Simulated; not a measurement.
# Te4Zn4Br4, a composed functional: a self-consistent calculation at fixed positions

Program: an electronic-structure code (development build), plane waves with its own PAW datasets. The cell is a known structure type with other elements put in, then strained and with its atoms displaced. It was generated, and needn't be a real material.

## Input

Lengths are in Å, energies in eV and positions fractional. Keys for the starting density, mixing and convergence are left out.

```yaml
crystal:
  lattice:
    - [7.137863, 0.11303, 0.03895]
    - [0.116521, 7.050067, 0.192935]
    - [3.422068, 0.241817, 7.161634]
  atoms:
    - { symbol: Te, position: [0.801922, 0.155134, 0.43848] }
    - { symbol: Te, position: [0.713474, 0.637499, 0.060366] }
    - { symbol: Te, position: [0.212356, 0.875625, 0.568206] }
    - { symbol: Te, position: [0.27319, 0.379278, 0.931159] }
    - { symbol: Zn, position: [0.839672, 0.30458, 0.129159] }
    - { symbol: Zn, position: [0.624985, 0.817898, 0.419392] }
    - { symbol: Zn, position: [0.129224, 0.709052, 0.864922] }
    - { symbol: Zn, position: [0.3476, 0.181972, 0.608139] }
    - { symbol: Br, position: [0.768885, 0.107522, 0.886895] }
    - { symbol: Br, position: [0.73173, 0.618415, 0.574201] }
    - { symbol: Br, position: [0.247129, 0.911686, 0.083321] }
    - { symbol: Br, position: [0.237427, 0.372208, 0.41219] }
kpoints:
  mp_grid: { grid: [3, 3, 3], shift: [0.5, 0.0, 0.0] }
magnetization:
  spin_polarized: false
scf:
  occupations: { method: fermi_dirac }
  lower_state_search: "off"
hamiltonian:
  pseudopotentials: { kind: paw }
  xc: { exchange: { b88: 0.17, rpw86: 0.83 }, correlation: lyp }
basis:
  ecutwfc: 420
```

## Result

- Free energy: -52728.5040 eV per cell, -4394.0420 eV per atom (its zero depends on the PAW datasets)
- Energy extrapolated to zero smearing: -52728.3084 eV per cell
- Valence electrons: 140
- k-points at the start of the run: 14
- Spin: not polarised

Electrons near each atom are the smooth valence density's integral over a sphere (radii in Å: Te 1.40, Zn 1.40, Br 1.40). The spheres may overlap, only waves up to 11 Å⁻¹ are summed, and the values aren't ionic charges.

| Atom | Electrons |
|---|---|
| Te 1 | 14.03 |
| Te 2 | 14.01 |
| Te 3 | 14.20 |
| Te 4 | 14.00 |
| Zn 5 | 11.22 |
| Zn 6 | 11.41 |
| Zn 7 | 11.33 |
| Zn 8 | 11.30 |
| Br 9 | 5.99 |
| Br 10 | 6.16 |
| Br 11 | 5.95 |
| Br 12 | 6.05 |

Long-wave Fourier components of the smooth valence density, as its integral over the cell times exp(-iG·r), in electrons:

| h k l | d, Å | Re | Im |
|---|---|---|---|
| 0 0 1 | 7.135 | -4.01 | 3.56 |
| 0 1 0 | 7.040 | 2.35 | -1.25 |
| 1 0 0 | 6.423 | 2.45 | -0.59 |
| 1 0 1 | 6.340 | 40.3 | 1.72 |
| 0 1 1 | 5.151 | -33.8 | 3.67 |
| 0 1 -1 | 4.883 | -24.4 | -0.43 |
| 1 1 1 | 4.841 | -19.9 | 3.68 |
| 1 1 0 | 4.759 | -0.22 | -5.68 |
| 1 -1 0 | 4.731 | -1.36 | -0.28 |
| 1 -1 1 | 4.591 | 18.6 | -0.10 |
| 1 0 -1 | 3.988 | -19.1 | -0.22 |
| 1 0 2 | 3.928 | -3.31 | 5.94 |
| 0 0 2 | 3.567 | 40.8 | -0.27 |
| 2 0 1 | 3.567 | 2.03 | -1.57 |

This state isn't known to be the ground state.
